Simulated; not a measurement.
# InNHo3, LDA: a self-consistent calculation at fixed positions

Program: an electronic-structure code (development build), plane waves with its own PAW datasets. The cell matches entry 1533899 of the Crystallography Open Database, at 1.008 times its volume per atom.

## Input

Lengths are in Å, energies in eV and positions fractional. Keys for the starting density, mixing and convergence are left out.

```yaml
crystal:
  lattice:
    - [4.77302276, 0.0, 0.0]
    - [0.0, 4.77302276, 0.0]
    - [0.0, 0.0, 4.77302276]
  atoms:
    - { symbol: In, position: [0.0, 0.0, 0.0] }
    - { symbol: "N", position: [0.5, 0.5, 0.5] }
    - { symbol: Ho, position: [0.5, 0.5, 0.0] }
    - { symbol: Ho, position: [0.0, 0.5, 0.5] }
    - { symbol: Ho, position: [0.5, 0.0, 0.5] }
kpoints:
  mp_grid: { grid: [4, 4, 4], shift: [0.5, 0.5, 0.5] }
magnetization:
  spin_polarized: false
scf:
  occupations: { method: fermi_dirac }
  lower_state_search: "off"
hamiltonian:
  pseudopotentials: { kind: paw }
  xc: lda
basis:
  ecutwfc: 420
```

## Result

- Free energy: -39129.1859 eV per cell, -7825.8372 eV per atom (its zero depends on the PAW datasets)
- Energy extrapolated to zero smearing: -39128.2114 eV per cell
- Valence electrons: 81
- k-points at the start of the run: 4
- Spin: not polarised

Electrons near each atom are the smooth valence density's integral over a sphere (radii in Å: In 1.40, N 1.02, Ho 1.40). The spheres may overlap, only waves up to 11 Å⁻¹ are summed, and the values aren't ionic charges.

| Atom | Electrons |
|---|---|
| In 1 | 11.59 |
| N 2 | 4.83 |
| Ho 3 | 19.07 |
| Ho 4 | 19.07 |
| Ho 5 | 19.07 |

Long-wave Fourier components of the smooth valence density, as its integral over the cell times exp(-iG·r), in electrons:

| h k l | d, Å | Re | Im |
|---|---|---|---|
| 0 0 1 | 4.773 | -11.3 | 0.00 |
| 0 1 0 | 4.773 | -11.3 | 0.00 |
| 1 0 0 | 4.773 | -11.3 | 0.00 |
| 0 1 1 | 3.375 | -2.45 | 0.00 |
| 0 1 -1 | 3.375 | -2.45 | 0.00 |
| 1 0 1 | 3.375 | -2.45 | 0.00 |
| 1 0 -1 | 3.375 | -2.45 | 0.00 |
| 1 1 0 | 3.375 | -2.45 | 0.00 |
| 1 -1 0 | 3.375 | -2.45 | 0.00 |
| 1 1 1 | 2.756 | 42.0 | 0.00 |
| 1 1 -1 | 2.756 | 42.0 | 0.00 |
| 1 -1 1 | 2.756 | 42.0 | 0.00 |
| 1 -1 -1 | 2.756 | 42.0 | 0.00 |
| 0 0 2 | 2.386 | 42.7 | 0.00 |

This state isn't known to be the ground state.
